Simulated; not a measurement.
# La3Br3Ga, PBE: a self-consistent calculation at fixed positions

Program: an electronic-structure code (development build), plane waves with its own PAW datasets. The cell is a slab in vacuum. It was generated, and needn't be a real material.

## Input

Lengths are in Å, energies in eV and positions fractional. Keys for the starting density, mixing and convergence are left out.

```yaml
crystal:
  lattice:
    - [6.284355, 0.0, 0.0]
    - [0.011743, 6.197902, 0.0]
    - [0.0, 0.0, 20.33682352]
  atoms:
    - { symbol: La, position: [0.570977, 0.995036, 0.42240777] }
    - { symbol: La, position: [0.622561, 0.48327, 0.57176257] }
    - { symbol: La, position: [0.945691, 0.529086, 0.43802606] }
    - { symbol: Br, position: [0.978916, 0.000326, 0.41796105] }
    - { symbol: Br, position: [0.534649, 0.030015, 0.58020428] }
    - { symbol: Br, position: [0.057847, 0.552701, 0.58203896] }
    - { symbol: Ga, position: [0.512028, 0.482242, 0.44387096] }
kpoints:
  mp_grid: { grid: [3, 3, 1], shift: [0.5, 0.0, 0.0] }
magnetization:
  spin_polarized: false
scf:
  occupations: { method: fermi_dirac }
  lower_state_search: "off"
hamiltonian:
  pseudopotentials: { kind: paw }
  xc: pbe
efield:
  axis: 3
  dipole_correction: true
basis:
  ecutwfc: 420
```

## Result

- Free energy: -30888.5429 eV per cell, -4412.6490 eV per atom (its zero depends on the PAW datasets)
- Energy extrapolated to zero smearing: -30888.4735 eV per cell
- Valence electrons: 67
- k-points at the start of the run: 5
- Spin: not polarised

Electrons near each atom are the smooth valence density's integral over a sphere (radii in Å: La 1.40, Br 1.40, Ga 1.40). The spheres may overlap, only waves up to 11 Å⁻¹ are summed, and the values aren't ionic charges.

| Atom | Electrons |
|---|---|
| La 1 | 8.29 |
| La 2 | 8.31 |
| La 3 | 8.28 |
| Br 4 | 6.24 |
| Br 5 | 6.10 |
| Br 6 | 6.14 |
| Ga 7 | 12.16 |

Long-wave Fourier components of the smooth valence density, as its integral over the cell times exp(-iG·r), in electrons:

| h k l | d, Å | Re | Im |
|---|---|---|---|
| 0 0 1 | 20.337 | -59.1 | -5.54 |
| 0 0 2 | 10.168 | 38.6 | 10.0 |
| 0 0 3 | 6.779 | -13.0 | -12.8 |
| 1 0 0 | 6.284 | -12.2 | 13.1 |
| 0 1 0 | 6.198 | -14.2 | 0.33 |
| 1 0 1 | 6.004 | 12.6 | -12.3 |
| 1 0 -1 | 6.004 | 9.85 | -11.1 |
| 0 1 1 | 5.929 | 13.7 | -2.87 |
| 0 1 -1 | 5.929 | 13.4 | 2.40 |
| 1 0 2 | 5.346 | -10.8 | 8.42 |
| 1 0 -2 | 5.346 | -6.20 | 7.18 |
| 0 1 2 | 5.292 | -11.9 | 3.61 |
| 0 1 -2 | 5.292 | -11.3 | -3.59 |
| 0 0 4 | 5.084 | -9.38 | 13.7 |

This state isn't known to be the ground state.
